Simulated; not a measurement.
# Se4Tl2Fe2, BLYP: a self-consistent calculation at fixed positions

Program: an electronic-structure code (development build), plane waves with its own PAW datasets. The cell is strained, with displaced atoms. It was generated, and needn't be a real material.

## Input

Lengths are in Å, energies in eV and positions fractional. Keys for the starting density, mixing and convergence are left out.

```yaml
crystal:
  lattice:
    - [-0.002081, 5.42688, 0.009457]
    - [5.91531, -2.715709, 0.008203]
    - [3.302205, -0.01207, -6.182685]
  atoms:
    - { symbol: Se, position: [0.54784, 0.072007, 0.740799] }
    - { symbol: Se, position: [0.433532, 0.92816, 0.293876] }
    - { symbol: Tl, position: [0.184808, 0.359472, 0.358531] }
    - { symbol: Tl, position: [0.853707, 0.693801, 0.636975] }
    - { symbol: Fe, position: [0.247212, 0.985819, 0.013181] }
    - { symbol: Fe, position: [0.747095, 0.008267, 0.002878] }
    - { symbol: Se, position: [0.154463, 0.366659, 0.874248] }
    - { symbol: Se, position: [0.749331, 0.634856, 0.093868] }
kpoints:
  mp_grid: { grid: [4, 4, 3], shift: [0.5, 0.0, 0.5] }
magnetization:
  spin_polarized: false
scf:
  occupations: { method: fermi_dirac }
  lower_state_search: "off"
hamiltonian:
  pseudopotentials: { kind: paw }
  xc: blyp
basis:
  ecutwfc: 420
```

## Result

- Free energy: -53842.5906 eV per cell, -6730.3238 eV per atom (its zero depends on the PAW datasets)
- Energy extrapolated to zero smearing: -53842.4706 eV per cell
- Valence electrons: 122
- k-points at the start of the run: 24
- Spin: not polarised

Electrons near each atom are the smooth valence density's integral over a sphere (radii in Å: Se 1.40, Tl 1.40, Fe 1.40). The spheres may overlap, only waves up to 11 Å⁻¹ are summed, and the values aren't ionic charges.

| Atom | Electrons |
|---|---|
| Se 1 | 15.30 |
| Se 2 | 15.16 |
| Tl 3 | 11.18 |
| Tl 4 | 11.17 |
| Fe 5 | 15.96 |
| Fe 6 | 16.32 |
| Se 7 | 15.05 |
| Se 8 | 15.08 |

Long-wave Fourier components of the smooth valence density, as its integral over the cell times exp(-iG·r), in electrons:

| h k l | d, Å | Re | Im |
|---|---|---|---|
| 0 0 1 | 6.190 | 32.6 | 1.05 |
| 0 1 1 | 5.445 | 28.1 | -0.79 |
| 0 1 0 | 5.223 | 24.6 | 2.28 |
| 1 0 0 | 4.818 | -7.85 | -0.30 |
| 1 -1 0 | 4.814 | -5.75 | 3.13 |
| 1 -1 -1 | 4.282 | 6.83 | 4.70 |
| 1 0 1 | 4.269 | -3.90 | 10.7 |
| 0 1 2 | 3.471 | 30.4 | 3.84 |
| 1 0 -1 | 3.461 | 8.88 | -0.48 |
| 1 -1 1 | 3.451 | 5.77 | -1.19 |
| 0 1 -1 | 3.301 | 2.59 | -0.11 |
| 1 -2 -1 | 3.180 | -20.9 | -3.75 |
| 1 1 1 | 3.176 | -23.9 | -10.3 |
| 0 0 2 | 3.095 | 4.25 | 3.05 |

This state isn't known to be the ground state.
